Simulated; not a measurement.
# Ir2, PBE: a self-consistent calculation at fixed positions

Program: an electronic-structure code (development build), plane waves with its own PAW datasets. The cell is a slab in vacuum. It was generated, and needn't be a real material.

## Input

Lengths are in Å, energies in eV and positions fractional. Keys for the starting density, mixing and convergence are left out.

```yaml
crystal:
  lattice:
    - [2.773456, 0.0, 0.0]
    - [1.416535, -2.350352, 0.0]
    - [0.0, 0.0, 16.591787]
  atoms:
    - { symbol: Ir, position: [0.153904, 0.10536, 0.064823] }
    - { symbol: Ir, position: [0.491092, 0.448679, 0.20188] }
kpoints:
  mp_grid: { grid: [7, 8, 1], shift: [0.5, 0.0, 0.0] }
magnetization:
  spin_polarized: false
scf:
  occupations: { method: fermi_dirac }
  lower_state_search: "off"
hamiltonian:
  pseudopotentials: { kind: paw }
  xc: pbe
basis:
  ecutwfc: 420
```

## Result

- Free energy: -23868.6368 eV per cell, -11934.3184 eV per atom (its zero depends on the PAW datasets)
- Energy extrapolated to zero smearing: -23868.5786 eV per cell
- Valence electrons: 34
- k-points at the start of the run: 29
- Spin: not polarised

Electrons near each atom are the smooth valence density's integral over a sphere (radii in Å: Ir 1.40). The spheres may overlap, only waves up to 11 Å⁻¹ are summed, and the values aren't ionic charges.

| Atom | Electrons |
|---|---|
| Ir 1 | 15.85 |
| Ir 2 | 15.85 |

Long-wave Fourier components of the smooth valence density, as its integral over the cell times exp(-iG·r), in electrons:

| h k l | d, Å | Re | Im |
|---|---|---|---|
| 0 0 1 | 16.592 | 20.3 | -22.5 |
| 0 0 2 | 8.296 | -2.14 | -20.3 |
| 0 0 3 | 5.531 | -6.39 | -4.64 |
| 0 0 4 | 4.148 | 3.65 | -0.78 |
| 0 0 5 | 3.318 | 5.90 | -10.2 |
| 0 0 6 | 2.765 | -4.76 | -14.6 |
| 1 1 0 | 2.402 | 6.58 | -4.75 |
| 1 1 1 | 2.377 | 1.34 | -12.4 |
| 1 1 -1 | 2.377 | 2.05 | 0.44 |
| 1 0 0 | 2.375 | -3.20 | -6.53 |
| 0 0 7 | 2.370 | -13.6 | -6.02 |
| 1 0 1 | 2.351 | -1.20 | -0.34 |
| 1 0 -1 | 2.351 | 4.41 | -11.0 |
| 0 1 0 | 2.350 | -1.17 | -6.81 |

This state isn't known to be the ground state.
